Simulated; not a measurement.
# KAlSe2O6, a composed functional: a self-consistent calculation at fixed positions

Program: an electronic-structure code (development build), plane waves with its own PAW datasets. The cell is a crystal's, with a point defect. It was generated, and needn't be a real material.

## Input

Lengths are in Å, energies in eV and positions fractional. Keys for the starting density, mixing and convergence are left out.

```yaml
crystal:
  lattice:
    - [2.810735, 4.901395, 0.021609]
    - [-2.756451, 4.870054, 0.021069]
    - [-0.017495, -3.229844, 6.206219]
  atoms:
    - { symbol: K, position: [0.199154, 0.199717, 0.582529] }
    - { symbol: Al, position: [0.01002, 0.99734, 0.006181] }
    - { symbol: Se, position: [0.625619, 0.626364, 0.882185] }
    - { symbol: Se, position: [0.382137, 0.36839, 0.122344] }
    - { symbol: O, position: [0.733594, 0.27807, 0.761453] }
    - { symbol: O, position: [0.723687, 0.758484, 0.762997] }
    - { symbol: O, position: [0.263294, 0.742546, 0.757991] }
    - { symbol: O, position: [0.242385, 0.730498, 0.220821] }
    - { symbol: O, position: [0.734698, 0.271531, 0.236554] }
    - { symbol: O, position: [0.243174, 0.260656, 0.241755] }
kpoints:
  mp_grid: { grid: [4, 4, 3], shift: [0.0, 0.0, 0.0] }
magnetization:
  spin_polarized: false
scf:
  occupations: { method: fermi_dirac }
  lower_state_search: "off"
hamiltonian:
  pseudopotentials: { kind: paw }
  xc: { exchange: slater, correlation: lda }
basis:
  ecutwfc: 420
```

## Result

- Free energy: -16104.8051 eV per cell, -1610.4805 eV per atom (its zero depends on the PAW datasets)
- Energy extrapolated to zero smearing: -16104.8051 eV per cell
- Valence electrons: 80
- k-points at the start of the run: 26
- Spin: not polarised

Electrons near each atom are the smooth valence density's integral over a sphere (radii in Å: K 1.40, Al 1.40, Se 1.40, O 0.95). The spheres may overlap, only waves up to 11 Å⁻¹ are summed, and the values aren't ionic charges.

| Atom | Electrons |
|---|---|
| K 1 | 7.84 |
| Al 2 | 1.77 |
| Se 3 | 16.91 |
| Se 4 | 16.66 |
| O 5 | 5.71 |
| O 6 | 5.70 |
| O 7 | 5.64 |
| O 8 | 5.70 |
| O 9 | 5.68 |
| O 10 | 5.63 |

Long-wave Fourier components of the smooth valence density, as its integral over the cell times exp(-iG·r), in electrons:

| h k l | d, Å | Re | Im |
|---|---|---|---|
| 0 0 1 | 6.220 | 18.7 | 3.47 |
| 1 1 -1 | 4.716 | -14.6 | 5.88 |
| 1 0 0 | 4.709 | -17.4 | -6.13 |
| 0 1 0 | 4.666 | -17.2 | -6.53 |
| 1 1 0 | 4.344 | 5.99 | -4.28 |
| 1 0 -1 | 4.303 | 4.95 | 5.89 |
| 0 1 -1 | 4.271 | 6.26 | 4.15 |
| 1 0 1 | 3.373 | -30.4 | 4.35 |
| 1 1 -2 | 3.359 | -30.9 | -3.98 |
| 0 1 1 | 3.357 | -30.6 | 6.58 |
| 0 0 2 | 3.110 | -22.1 | -5.57 |
| 1 1 1 | 2.978 | 22.3 | 0.45 |
| 1 0 -2 | 2.954 | 22.3 | -0.83 |
| 0 1 -2 | 2.943 | 21.5 | -0.50 |

This state isn't known to be the ground state.
